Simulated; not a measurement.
# La2Os4, PBE: a self-consistent calculation at fixed positions

Program: an electronic-structure code (development build), plane waves with its own PAW datasets. The cell is strained, with displaced atoms. It was generated, and needn't be a real material.

## Input

Lengths are in Å, energies in eV and positions fractional. Keys for the starting density, mixing and convergence are left out.

```yaml
crystal:
  lattice:
    - [0.056643, 3.891838, 4.003644]
    - [3.924988, 0.031169, 4.029117]
    - [3.888629, 3.880953, 0.067528]
  atoms:
    - { symbol: La, position: [0.025284, 0.975535, 0.99063] }
    - { symbol: La, position: [0.23526, 0.23209, 0.264672] }
    - { symbol: Os, position: [0.599467, 0.639299, 0.609934] }
    - { symbol: Os, position: [0.137789, 0.67595, 0.592952] }
    - { symbol: Os, position: [0.612777, 0.607706, 0.143103] }
    - { symbol: Os, position: [0.626663, 0.121782, 0.594164] }
kpoints:
  mp_grid: { grid: [4, 4, 4], shift: [0.5, 0.5, 0.0] }
magnetization:
  spin_polarized: false
scf:
  occupations: { method: methfessel_paxton, width: 0.0529 }
  lower_state_search: "off"
hamiltonian:
  pseudopotentials: { kind: paw }
  xc: pbe
basis:
  ecutwfc: 420
```

## Result

- Free energy: -58037.7370 eV per cell, -9672.9562 eV per atom (its zero depends on the PAW datasets)
- Energy extrapolated to zero smearing: -58037.7368 eV per cell
- Valence electrons: 86
- k-points at the start of the run: 32
- Spin: not polarised

Electrons near each atom are the smooth valence density's integral over a sphere (radii in Å: La 1.40, Os 1.40). The spheres may overlap, only waves up to 11 Å⁻¹ are summed, and the values aren't ionic charges.

| Atom | Electrons |
|---|---|
| La 1 | 8.40 |
| La 2 | 8.42 |
| Os 3 | 14.90 |
| Os 4 | 14.98 |
| Os 5 | 14.89 |
| Os 6 | 14.86 |

Long-wave Fourier components of the smooth valence density, as its integral over the cell times exp(-iG·r), in electrons:

| h k l | d, Å | Re | Im |
|---|---|---|---|
| 1 1 1 | 4.574 | -11.9 | -9.25 |
| 0 1 0 | 4.525 | -6.59 | 13.9 |
| 1 0 0 | 4.487 | -12.6 | 6.75 |
| 0 0 1 | 4.471 | -16.1 | 5.46 |
| 1 1 0 | 3.982 | 7.44 | -1.94 |
| 0 1 1 | 3.878 | -3.78 | 0.93 |
| 1 0 1 | 3.871 | 3.94 | -0.13 |
| 1 2 1 | 2.811 | 5.80 | -3.70 |
| 2 1 1 | 2.790 | 7.26 | 2.82 |
| 0 1 -1 | 2.761 | 5.73 | -5.07 |
| 1 1 2 | 2.746 | 6.29 | 1.89 |
| 1 0 -1 | 2.746 | 6.80 | -0.52 |
| 1 -1 0 | 2.732 | 6.37 | -1.01 |
| 2 2 1 | 2.413 | 10.4 | -13.0 |

This state isn't known to be the ground state.
